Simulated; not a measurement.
# I6C2H2, PBE: a self-consistent calculation at fixed positions

Program: an electronic-structure code (development build), plane waves with its own PAW datasets. The cell is strained, with displaced atoms. It was generated, and needn't be a real material.

## Input

Lengths are in Å, energies in eV and positions fractional. Keys for the starting density, mixing and convergence are left out.

```yaml
crystal:
  lattice:
    - [3.430304, 5.852112, -0.060406]
    - [-3.581081, 5.939163, -0.059778]
    - [-0.000692, -0.0765, 7.712853]
  atoms:
    - { symbol: I, position: [0.352666, 0.686684, 0.99833] }
    - { symbol: I, position: [0.320875, 0.068429, 0.490033] }
    - { symbol: I, position: [0.94465, 0.361757, 0.020516] }
    - { symbol: I, position: [0.636686, 0.318699, 0.496876] }
    - { symbol: I, position: [0.699192, 0.947296, 0.013461] }
    - { symbol: I, position: [0.054166, 0.648433, 0.506281] }
    - { symbol: C, position: [0.679842, 0.66387, 0.079853] }
    - { symbol: C, position: [0.344789, 0.340888, 0.60127] }
    - { symbol: H, position: [0.687307, 0.637309, 0.258302] }
    - { symbol: H, position: [0.316234, 0.362883, 0.734583] }
kpoints:
  mp_grid: { grid: [3, 3, 3], shift: [0.5, 0.0, 0.5] }
magnetization:
  spin_polarized: false
scf:
  occupations: { method: fermi_dirac }
hamiltonian:
  pseudopotentials: { kind: paw }
  xc: pbe
basis:
  ecutwfc: 420
```

## Result

- Free energy: -45606.7157 eV per cell, -4560.6716 eV per atom (its zero depends on the PAW datasets)
- Energy extrapolated to zero smearing: -45606.7157 eV per cell
- Valence electrons: 112
- k-points at the start of the run: 14
- Spin: not polarised

Electrons near each atom are the smooth valence density's integral over a sphere (radii in Å: I 1.40, C 1.06, H 0.66). The spheres may overlap, only waves up to 11 Å⁻¹ are summed, and the values aren't ionic charges.

| Atom | Electrons |
|---|---|
| I 1 | 15.07 |
| I 2 | 15.12 |
| I 3 | 15.17 |
| I 4 | 15.15 |
| I 5 | 15.12 |
| I 6 | 15.08 |
| C 7 | 3.75 |
| C 8 | 3.98 |
| H 9 | 0.60 |
| H 10 | 0.92 |

Long-wave Fourier components of the smooth valence density, as its integral over the cell times exp(-iG·r), in electrons:

| h k l | d, Å | Re | Im |
|---|---|---|---|
| 0 0 1 | 7.712 | -0.06 | -3.37 |
| 0 1 0 | 6.093 | -7.56 | -0.46 |
| 1 0 0 | 5.959 | -5.72 | 0.40 |
| 1 1 0 | 5.893 | -5.17 | 3.29 |
| 0 1 -1 | 4.804 | -1.57 | 19.3 |
| 0 1 1 | 4.758 | 2.15 | 16.9 |
| 1 0 -1 | 4.740 | -3.24 | 18.2 |
| 1 1 -1 | 4.729 | 7.03 | -19.5 |
| 1 0 1 | 4.691 | 7.98 | 16.7 |
| 1 1 1 | 4.638 | -4.63 | -15.7 |
| 0 0 2 | 3.856 | 72.3 | -9.17 |
| 1 -1 0 | 3.505 | -23.4 | -1.53 |
| 1 2 0 | 3.465 | -29.6 | 3.56 |
| 2 1 0 | 3.391 | -20.3 | -0.26 |

This state isn't known to be the ground state.
